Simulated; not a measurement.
# TeZn, PBE: a self-consistent calculation at fixed positions

Program: an electronic-structure code (development build), plane waves with its own PAW datasets. The cell is a crystal's, with a point defect. It was generated, and needn't be a real material.

## Input

Lengths are in Å, energies in eV and positions fractional. Keys for the starting density, mixing and convergence are left out.

```yaml
crystal:
  lattice:
    - [-0.047615, 2.813157, 2.774597]
    - [2.822007, -0.096385, 2.823367]
    - [2.759948, 2.799868, -0.034326]
  atoms:
    - { symbol: Te, position: [0.904094, 0.122537, 0.98047] }
    - { symbol: Zn, position: [0.528254, 0.497017, 0.484938] }
kpoints:
  mp_grid: { grid: [6, 5, 6], shift: [0.5, 0.0, 0.5] }
magnetization:
  spin_polarized: false
scf:
  occupations: { method: fermi_dirac }
  lower_state_search: "off"
hamiltonian:
  pseudopotentials: { kind: paw }
  xc: pbe
basis:
  ecutwfc: 420
```

## Result

- Free energy: -10299.0905 eV per cell, -5149.5453 eV per atom (its zero depends on the PAW datasets)
- Energy extrapolated to zero smearing: -10299.0806 eV per cell
- Valence electrons: 28
- k-points at the start of the run: 90
- Spin: not polarised

Electrons near each atom are the smooth valence density's integral over a sphere (radii in Å: Te 1.40, Zn 1.40). The spheres may overlap, only waves up to 11 Å⁻¹ are summed, and the values aren't ionic charges.

| Atom | Electrons |
|---|---|
| Te 1 | 14.27 |
| Zn 2 | 11.27 |

Long-wave Fourier components of the smooth valence density, as its integral over the cell times exp(-iG·r), in electrons:

| h k l | d, Å | Re | Im |
|---|---|---|---|
| 0 1 0 | 3.345 | -1.52 | -7.37 |
| 1 0 0 | 3.269 | -0.34 | 7.32 |
| 0 0 1 | 3.249 | 1.28 | 0.41 |
| 1 1 1 | 3.197 | 1.26 | 0.11 |
| 1 0 1 | 2.852 | 14.8 | 5.22 |
| 1 1 0 | 2.815 | 16.7 | -2.75 |
| 0 1 1 | 2.813 | 15.1 | -4.38 |
| 1 -1 0 | 2.043 | 7.58 | 4.69 |
| 0 1 -1 | 2.034 | 10.3 | -5.21 |
| 1 2 1 | 1.994 | 10.4 | -4.58 |
| 1 0 -1 | 1.986 | 11.3 | 1.00 |
| 2 1 1 | 1.975 | 11.1 | 1.57 |
| 1 1 2 | 1.965 | 12.0 | 0.65 |
| 1 -1 1 | 1.749 | -5.28 | 5.50 |

This state isn't known to be the ground state.
